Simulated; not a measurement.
# Cs4Cl4, PBE: a self-consistent calculation at fixed positions

Program: an electronic-structure code (development build), plane waves with its own PAW datasets. The cell is strained, with displaced atoms. It was generated, and needn't be a real material.

## Input

Lengths are in Å, energies in eV and positions fractional. Keys for the starting density, mixing and convergence are left out.

```yaml
crystal:
  lattice:
    - [4.333794, 0.034285, -4.235616]
    - [0.009373, 8.216214, -0.059197]
    - [4.069175, -0.024912, 3.970997]
  atoms:
    - { symbol: Cs, position: [0.909168, 0.973264, 0.955407] }
    - { symbol: Cs, position: [0.990149, 0.484397, 0.04308] }
    - { symbol: Cs, position: [0.524829, 0.018379, 0.461315] }
    - { symbol: Cs, position: [0.474218, 0.492278, 0.487158] }
    - { symbol: Cl, position: [0.965351, 0.215023, 0.534307] }
    - { symbol: Cl, position: [0.972964, 0.743092, 0.483945] }
    - { symbol: Cl, position: [0.466315, 0.212395, 0.983041] }
    - { symbol: Cl, position: [0.523385, 0.737613, 0.988191] }
kpoints:
  mp_grid: { grid: [3, 3, 3], shift: [0.5, 0.0, 0.0] }
magnetization:
  spin_polarized: false
scf:
  occupations: { method: fermi_dirac }
  lower_state_search: "off"
hamiltonian:
  pseudopotentials: { kind: paw }
  xc: pbe
basis:
  ecutwfc: 420
```

## Result

- Free energy: -27015.7794 eV per cell, -3376.9724 eV per atom (its zero depends on the PAW datasets)
- Energy extrapolated to zero smearing: -27015.7794 eV per cell
- Valence electrons: 64
- k-points at the start of the run: 14
- Spin: not polarised

Electrons near each atom are the smooth valence density's integral over a sphere (radii in Å: Cs 1.40, Cl 1.28). The spheres may overlap, only waves up to 11 Å⁻¹ are summed, and the values aren't ionic charges.

| Atom | Electrons |
|---|---|
| Cs 1 | 6.73 |
| Cs 2 | 6.69 |
| Cs 3 | 6.71 |
| Cs 4 | 6.69 |
| Cl 5 | 6.22 |
| Cl 6 | 6.21 |
| Cl 7 | 6.22 |
| Cl 8 | 6.22 |

Long-wave Fourier components of the smooth valence density, as its integral over the cell times exp(-iG·r), in electrons:

| h k l | d, Å | Re | Im |
|---|---|---|---|
| 0 1 0 | 8.216 | 2.14 | -0.38 |
| 1 0 0 | 6.058 | -0.90 | 5.92 |
| 0 0 1 | 5.684 | -0.13 | -0.22 |
| 1 1 0 | 4.903 | -2.97 | 5.52 |
| 1 -1 0 | 4.849 | 1.36 | 3.19 |
| 0 1 -1 | 4.694 | -1.27 | -1.29 |
| 0 1 1 | 4.655 | 1.34 | 3.61 |
| 1 0 1 | 4.195 | -2.21 | 1.70 |
| 0 2 0 | 4.108 | -0.22 | -3.75 |
| 1 0 -1 | 4.097 | -1.06 | -0.41 |
| 1 1 1 | 3.739 | -3.78 | 2.21 |
| 1 -1 1 | 3.734 | -1.67 | 4.00 |
| 1 1 -1 | 3.687 | -4.98 | -3.65 |
| 1 -1 -1 | 3.646 | 1.57 | -1.79 |

This state isn't known to be the ground state.
